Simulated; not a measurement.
# W2NiLi2O8, PBEsol: a self-consistent calculation at fixed positions

Program: an electronic-structure code (development build), plane waves with its own PAW datasets. The cell is a crystal's, with a point defect. It was generated, and needn't be a real material.

## Input

Lengths are in Å, energies in eV and positions fractional. Keys for the starting density, mixing and convergence are left out.

```yaml
crystal:
  lattice:
    - [4.750349, -0.007685, -0.002594]
    - [-2.338381, 4.92225, 0.003225]
    - [0.139739, 2.127468, 5.255922]
  atoms:
    - { symbol: W, position: [0.258448, 0.5371, 0.656303] }
    - { symbol: Ni, position: [0.740107, 0.457819, 0.346172] }
    - { symbol: Li, position: [0.033413, 0.062583, 0.258574] }
    - { symbol: Li, position: [0.988482, 0.936621, 0.739687] }
    - { symbol: O, position: [0.958638, 0.240352, 0.920862] }
    - { symbol: O, position: [0.050739, 0.757861, 0.069879] }
    - { symbol: O, position: [0.500685, 0.749083, 0.812968] }
    - { symbol: O, position: [0.501593, 0.260206, 0.193675] }
    - { symbol: O, position: [0.547702, 0.707836, 0.327815] }
    - { symbol: O, position: [0.461545, 0.267112, 0.685981] }
    - { symbol: O, position: [0.031619, 0.730238, 0.544352] }
    - { symbol: O, position: [0.960721, 0.289637, 0.457833] }
    - { symbol: W, position: [0.512943, 0.003438, 0.996911] }
kpoints:
  mp_grid: { grid: [4, 4, 4], shift: [0.0, 0.0, 0.5] }
magnetization:
  spin_polarized: false
scf:
  occupations: { method: fermi_dirac }
  lower_state_search: "off"
hamiltonian:
  pseudopotentials: { kind: paw }
  xc: pbesol
basis:
  ecutwfc: 420
```

## Result

- Free energy: -31212.2693 eV per cell, -2400.9438 eV per atom (its zero depends on the PAW datasets)
- Energy extrapolated to zero smearing: -31212.1948 eV per cell
- Valence electrons: 100
- k-points at the start of the run: 32
- Spin: not polarised

Electrons near each atom are the smooth valence density's integral over a sphere (radii in Å: W 1.40, Ni 1.38, Li 1.40, O 0.95). The spheres may overlap, only waves up to 11 Å⁻¹ are summed, and the values aren't ionic charges.

| Atom | Electrons |
|---|---|
| W 1 | 14.07 |
| Ni 2 | 19.62 |
| Li 3 | 3.72 |
| Li 4 | 3.91 |
| O 5 | 5.94 |
| O 6 | 5.71 |
| O 7 | 5.91 |
| O 8 | 5.73 |
| O 9 | 5.77 |
| O 10 | 5.77 |
| O 11 | 5.78 |
| O 12 | 5.78 |
| W 13 | 13.06 |

Long-wave Fourier components of the smooth valence density, as the integral over the cell of the density times exp(-iG·r), in electrons:

| h k l | d, Å | Re | Im |
|---|---|---|---|
| 0 0 1 | 5.255 | -6.12 | -3.69 |
| 0 1 0 | 4.558 | -14.2 | -2.06 |
| 0 1 1 | 4.345 | 20.8 | 6.49 |
| 1 -1 0 | 4.217 | -11.7 | -6.10 |
| 1 0 0 | 4.206 | -6.77 | 6.40 |
| 1 0 1 | 3.647 | 11.7 | -3.06 |
| 1 -1 -1 | 3.567 | 14.3 | 3.91 |
| 1 -1 1 | 3.068 | -24.0 | 4.41 |
| 1 0 -1 | 3.012 | -25.0 | -4.18 |
| 0 1 -1 | 2.940 | 24.9 | -5.12 |
| 0 1 2 | 2.771 | 13.9 | -4.41 |
| 1 1 1 | 2.669 | -22.1 | 1.93 |
| 1 -2 -1 | 2.643 | -23.0 | 1.56 |
| 0 0 2 | 2.628 | -3.38 | 7.17 |

This state isn't known to be the ground state. Spin polarisation was switched off, and a magnetic state may lie much lower.
